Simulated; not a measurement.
# F2Al2O4, PBE: a self-consistent calculation at fixed positions

Program: an electronic-structure code (development build), plane waves with its own PAW datasets. The cell is a known structure type with other elements put in, then strained and with its atoms displaced. It was generated, and needn't be a real material.

## Input

Lengths are in Å, energies in eV and positions fractional. Keys for the starting density, mixing and convergence are left out.

```yaml
crystal:
  lattice:
    - [2.814889, -0.003846, 0.002886]
    - [-1.410776, 2.436145, -0.004595]
    - [0.011541, -0.014555, 11.135322]
  atoms:
    - { symbol: F, position: [0.297818, 0.632158, 0.239092] }
    - { symbol: F, position: [0.63466, 0.33025, 0.761849] }
    - { symbol: Al, position: [0.950183, 0.978144, 0.99956] }
    - { symbol: Al, position: [0.951572, 0.970384, 0.498197] }
    - { symbol: O, position: [0.32999, 0.623156, 0.088453] }
    - { symbol: O, position: [0.672711, 0.3509, 0.591278] }
    - { symbol: O, position: [0.258664, 0.660922, 0.416438] }
    - { symbol: O, position: [0.598546, 0.262987, 0.907599] }
kpoints:
  mp_grid: { grid: [7, 7, 2], shift: [0.0, 0.0, 0.0] }
magnetization:
  spin_polarized: false
scf:
  occupations: { method: fermi_dirac }
  lower_state_search: "off"
hamiltonian:
  pseudopotentials: { kind: paw }
  xc: pbe
basis:
  ecutwfc: 420
```

## Result

- Free energy: -4957.8611 eV per cell, -619.7326 eV per atom (its zero depends on the PAW datasets)
- Energy extrapolated to zero smearing: -4957.8544 eV per cell
- Valence electrons: 44
- k-points at the start of the run: 50
- Spin: not polarised

Electrons near each atom are the smooth valence density's integral over a sphere (radii in Å: F 0.96, Al 1.40, O 0.95). The spheres may overlap, only waves up to 11 Å⁻¹ are summed, and the values aren't ionic charges.

| Atom | Electrons |
|---|---|
| F 1 | 6.45 |
| F 2 | 6.48 |
| Al 3 | 4.01 |
| Al 4 | 4.20 |
| O 5 | 5.76 |
| O 6 | 5.69 |
| O 7 | 5.76 |
| O 8 | 5.76 |

Long-wave Fourier components of the smooth valence density, as its integral over the cell times exp(-iG·r), in electrons:

| h k l | d, Å | Re | Im |
|---|---|---|---|
| 0 0 1 | 11.135 | 0.80 | 0.34 |
| 0 0 2 | 5.568 | 0.27 | -0.02 |
| 0 0 3 | 3.712 | -2.96 | -0.07 |
| 0 0 4 | 2.784 | 0.51 | 0.12 |
| 1 -1 0 | 2.440 | -11.3 | -1.13 |
| 0 1 0 | 2.434 | -12.3 | -1.51 |
| 1 0 0 | 2.434 | -11.0 | -2.44 |
| 1 -1 1 | 2.385 | 15.8 | 2.19 |
| 1 -1 -1 | 2.382 | -13.1 | 0.40 |
| 0 1 -1 | 2.379 | -13.0 | -3.08 |
| 1 0 1 | 2.378 | -16.8 | -3.69 |
| 1 0 -1 | 2.378 | 11.3 | 2.61 |
| 0 1 1 | 2.377 | 14.4 | 0.68 |
| 1 -1 2 | 2.237 | 2.61 | -1.46 |

This state isn't known to be the ground state.
